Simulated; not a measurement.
# Co2Nd2Ge2, a composed functional: a self-consistent calculation at fixed positions

Program: an electronic-structure code (development build), plane waves with its own PAW datasets. The cell is a known structure type with other elements put in, at an estimated volume. It was generated, and needn't be a real material.

## Input

Lengths are in Å, energies in eV and positions fractional. Keys for the starting density, mixing and convergence are left out.

```yaml
crystal:
  lattice:
    - [4.10143171, 0.0, 0.0]
    - [0.0, 4.10143171, 0.0]
    - [0.0, 0.0, 6.87288136]
  atoms:
    - { symbol: Co, position: [0.0, 0.0, 0.0] }
    - { symbol: Co, position: [0.5, 0.5, 0.0] }
    - { symbol: Nd, position: [0.0, 0.5, 0.33] }
    - { symbol: Nd, position: [0.5, 0.0, 0.67] }
    - { symbol: Ge, position: [0.0, 0.5, 0.83] }
    - { symbol: Ge, position: [0.5, 0.0, 0.17] }
kpoints:
  mp_grid: { grid: [5, 5, 3], shift: [0.0, 0.0, 0.5] }
magnetization:
  spin_polarized: false
scf:
  occupations: { method: gaussian, width: 0.0112 }
  lower_state_search: "off"
hamiltonian:
  pseudopotentials: { kind: paw }
  xc: { exchange: rpw86, correlation: lyp }
basis:
  ecutwfc: 420
```

## Result

- Free energy: -33725.8154 eV per cell, -5620.9692 eV per atom (its zero depends on the PAW datasets)
- Energy extrapolated to zero smearing: -33725.8141 eV per cell
- Valence electrons: 90
- k-points at the start of the run: 12
- Spin: not polarised

Electrons near each atom are the smooth valence density's integral over a sphere (radii in Å: Co 1.39, Nd 1.40, Ge 1.40). The spheres may overlap, only waves up to 11 Å⁻¹ are summed, and the values aren't ionic charges.

| Atom | Electrons |
|---|---|
| Co 1 | 16.94 |
| Co 2 | 16.94 |
| Nd 3 | 11.64 |
| Nd 4 | 11.64 |
| Ge 5 | 13.34 |
| Ge 6 | 13.34 |

Long-wave Fourier components of the smooth valence density, as its integral over the cell times exp(-iG·r), in electrons:

| h k l | d, Å | Re | Im |
|---|---|---|---|
| 0 0 1 | 6.873 | 33.0 | 0.00 |
| 0 1 1 | 3.522 | 0.00 | -4.82 |
| 0 1 -1 | 3.522 | 0.00 | 4.82 |
| 1 0 1 | 3.522 | 0.00 | 4.82 |
| 1 0 -1 | 3.522 | 0.00 | -4.82 |
| 0 0 2 | 3.436 | 7.30 | 0.00 |
| 1 1 0 | 2.900 | -6.63 | 0.00 |
| 1 -1 0 | 2.900 | -6.63 | 0.00 |
| 1 1 1 | 2.672 | 20.4 | 0.00 |
| 1 1 -1 | 2.672 | 20.4 | 0.00 |
| 1 -1 1 | 2.672 | 20.4 | 0.00 |
| 1 -1 -1 | 2.672 | 20.4 | 0.00 |
| 0 1 2 | 2.634 | 0.00 | -24.3 |
| 0 1 -2 | 2.634 | 0.00 | 24.3 |

This state isn't known to be the ground state.
